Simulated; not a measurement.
# In, r2SCAN: a self-consistent calculation at fixed positions

Program: an electronic-structure code (development build), plane waves with its own PAW datasets. The cell matches entry 1539140 of the Crystallography Open Database, at 1.049 times its volume per atom.

## Input

Lengths are in Å, energies in eV and positions fractional. Keys for the starting density, mixing and convergence are left out.

```yaml
crystal:
  lattice:
    - [-1.41683938, 1.41683938, 2.18096434]
    - [1.41683938, -1.41683938, 2.18096434]
    - [1.41683938, 1.41683938, -2.18096434]
  atoms:
    - { symbol: In, position: [0.0, 0.0, 0.0] }
kpoints:
  mp_grid: { grid: [7, 7, 9], shift: [0.0, 0.0, 0.0] }
magnetization:
  spin_polarized: false
scf:
  occupations: { method: fermi_dirac }
hamiltonian:
  pseudopotentials: { kind: paw }
  xc: r2scan
basis:
  ecutwfc: 500
```

## Result

- Free energy: -5610.9592 eV per cell, -5610.9592 eV per atom (its zero depends on the PAW datasets)
- Energy extrapolated to zero smearing: -5610.9521 eV per cell
- Valence electrons: 13
- k-points at the start of the run: 128
- Spin: not polarised

Electrons near each atom are the smooth valence density's integral over a sphere (radii in Å: In 1.40). The spheres may overlap, only waves up to 11 Å⁻¹ are summed, and the values aren't ionic charges.

| Atom | Electrons |
|---|---|
| In 1 | 11.83 |

Long-wave Fourier components of the smooth valence density, as its integral over the cell times exp(-iG·r), in electrons:

| h k l | d, Å | Re | Im |
|---|---|---|---|
| 0 1 0 | 2.376 | 5.94 | 0.00 |
| 0 1 -1 | 2.376 | 5.94 | 0.00 |
| 1 0 0 | 2.376 | 5.94 | 0.00 |
| 1 0 -1 | 2.376 | 5.94 | 0.00 |
| 1 1 -1 | 2.181 | 5.33 | 0.00 |
| 0 0 1 | 2.004 | 4.70 | 0.00 |
| 1 -1 0 | 2.004 | 4.70 | 0.00 |
| 0 2 -1 | 1.476 | 2.74 | 0.00 |
| 1 1 0 | 1.476 | 2.74 | 0.00 |
| 1 1 -2 | 1.476 | 2.74 | 0.00 |
| 2 0 -1 | 1.476 | 2.74 | 0.00 |
| 1 -1 1 | 1.417 | 2.50 | 0.00 |
| 1 -1 -1 | 1.417 | 2.50 | 0.00 |
| 1 2 -2 | 1.294 | 1.95 | 0.00 |

This state isn't known to be the ground state.
